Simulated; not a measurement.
# Co3Cr3As3, r2SCAN: a self-consistent calculation at fixed positions

Program: an electronic-structure code (development build), plane waves with its own PAW datasets. The cell is a known structure type with other elements put in, at an estimated volume. It was generated, and needn't be a real material.

## Input

Lengths are in Å, energies in eV and positions fractional. Keys for the starting density, mixing and convergence are left out.

```yaml
crystal:
  lattice:
    - [6.278823, 0.0, 0.0]
    - [-3.139411, 5.437624, 0.0]
    - [0.0, 0.0, 3.656745]
  atoms:
    - { symbol: Co, position: [0.261, 0.0, 0.0] }
    - { symbol: Co, position: [0.739, 0.739, 0.0] }
    - { symbol: Co, position: [0.0, 0.261, 0.0] }
    - { symbol: Cr, position: [0.588, 0.0, 0.5] }
    - { symbol: Cr, position: [0.412, 0.412, 0.5] }
    - { symbol: Cr, position: [0.0, 0.588, 0.5] }
    - { symbol: As, position: [0.0, 0.0, 0.5] }
    - { symbol: As, position: [0.3333, 0.6667, 0.0] }
    - { symbol: As, position: [0.6667, 0.3333, 0.0] }
kpoints:
  mp_grid: { grid: [4, 4, 5], shift: [0.0, 0.0, 0.0] }
magnetization:
  spin_polarized: false
scf:
  occupations: { method: fermi_dirac }
  lower_state_search: "off"
hamiltonian:
  pseudopotentials: { kind: paw }
  xc: r2scan
basis:
  ecutwfc: 500
```

## Result

- Free energy: -40134.2475 eV per cell, -4459.3608 eV per atom (its zero depends on the PAW datasets)
- Energy extrapolated to zero smearing: -40134.0096 eV per cell
- Valence electrons: 138
- k-points at the start of the run: 21
- Spin: not polarised

Electrons near each atom are the smooth valence density's integral over a sphere (radii in Å: Co 1.39, Cr 1.40, As 1.40). The spheres may overlap, only waves up to 11 Å⁻¹ are summed, and the values aren't ionic charges.

| Atom | Electrons |
|---|---|
| Co 1 | 16.89 |
| Co 2 | 16.89 |
| Co 3 | 16.89 |
| Cr 4 | 13.23 |
| Cr 5 | 13.23 |
| Cr 6 | 13.23 |
| As 7 | 14.49 |
| As 8 | 14.51 |
| As 9 | 14.51 |

Long-wave Fourier components of the smooth valence density, as the integral over the cell of the density times exp(-iG·r), in electrons:

| h k l | d, Å | Re | Im |
|---|---|---|---|
| 0 1 0 | 5.438 | 4.72 | 0.00 |
| 1 0 0 | 5.438 | 4.72 | 0.00 |
| 1 -1 0 | 5.438 | 4.70 | 0.00 |
| 0 0 1 | 3.657 | 21.1 | 0.00 |
| 1 1 0 | 3.139 | 4.24 | -8.88 |
| 1 -2 0 | 3.139 | 4.24 | -8.88 |
| 2 -1 0 | 3.139 | 4.24 | 8.88 |
| 0 1 1 | 3.034 | -2.71 | 0.00 |
| 0 1 -1 | 3.034 | -2.71 | 0.00 |
| 1 0 1 | 3.034 | -2.71 | 0.00 |
| 1 0 -1 | 3.034 | -2.71 | 0.00 |
| 1 -1 1 | 3.034 | -2.72 | 0.00 |
| 1 -1 -1 | 3.034 | -2.72 | 0.00 |
| 0 2 0 | 2.719 | 4.74 | 0.00 |

This state isn't known to be the ground state. Spin polarisation was switched off, and a magnetic state may lie much lower.
